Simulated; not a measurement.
# Ba2Br2F2, r2SCAN: a self-consistent calculation at fixed positions

Program: an electronic-structure code (development build), plane waves with its own PAW datasets. The cell is a slab in vacuum. It was generated, and needn't be a real material.

## Input

Lengths are in Å, energies in eV and positions fractional. Keys for the starting density, mixing and convergence are left out.

```yaml
crystal:
  lattice:
    - [4.421032, 0.0, 0.0]
    - [0.088032, -7.377856, 0.0]
    - [0.0, 0.0, 11.460492]
  atoms:
    - { symbol: Ba, position: [0.236538, 0.203573, 0.28348] }
    - { symbol: Ba, position: [0.823028, 0.822646, 0.096819] }
    - { symbol: Br, position: [0.215681, 0.689529, 0.281655] }
    - { symbol: Br, position: [0.724839, 0.344486, 0.102562] }
    - { symbol: F, position: [0.740167, 0.002526, 0.293032] }
    - { symbol: F, position: [0.285344, 0.987538, 0.078834] }
kpoints:
  mp_grid: { grid: [4, 3, 1], shift: [0.0, 0.0, 0.0] }
magnetization:
  spin_polarized: false
scf:
  occupations: { method: fermi_dirac }
  lower_state_search: "off"
hamiltonian:
  pseudopotentials: { kind: paw }
  xc: r2scan
basis:
  ecutwfc: 500
```

## Result

- Free energy: -19146.3947 eV per cell, -3191.0658 eV per atom (its zero depends on the PAW datasets)
- Energy extrapolated to zero smearing: -19146.3947 eV per cell
- Valence electrons: 48
- k-points at the start of the run: 7
- Spin: not polarised

Electrons near each atom are the smooth valence density's integral over a sphere (radii in Å: Ba 1.40, Br 1.40, F 0.96). The spheres may overlap, only waves up to 11 Å⁻¹ are summed, and the values aren't ionic charges.

| Atom | Electrons |
|---|---|
| Ba 1 | 7.30 |
| Ba 2 | 7.37 |
| Br 3 | 6.15 |
| Br 4 | 6.13 |
| F 5 | 6.71 |
| F 6 | 6.73 |

Long-wave Fourier components of the smooth valence density, as the integral over the cell of the density times exp(-iG·r), in electrons:

| h k l | d, Å | Re | Im |
|---|---|---|---|
| 0 0 1 | 11.460 | 13.9 | -34.7 |
| 0 1 0 | 7.378 | 13.7 | 0.67 |
| 0 1 1 | 6.204 | 3.80 | -7.51 |
| 0 1 -1 | 6.204 | 4.48 | 11.6 |
| 0 0 2 | 5.730 | -9.78 | -9.23 |
| 0 1 2 | 4.526 | 0.35 | 0.16 |
| 0 1 -2 | 4.526 | -3.69 | 3.83 |
| 1 0 0 | 4.421 | 1.45 | -0.33 |
| 1 0 1 | 4.125 | -0.94 | 0.99 |
| 1 0 -1 | 4.125 | 0.84 | 3.57 |
| 0 0 3 | 3.820 | 7.60 | -3.16 |
| 1 1 0 | 3.812 | -1.51 | 2.74 |
| 1 -1 0 | 3.772 | 0.16 | -2.86 |
| 0 2 0 | 3.689 | 1.01 | 2.83 |

This state isn't known to be the ground state.
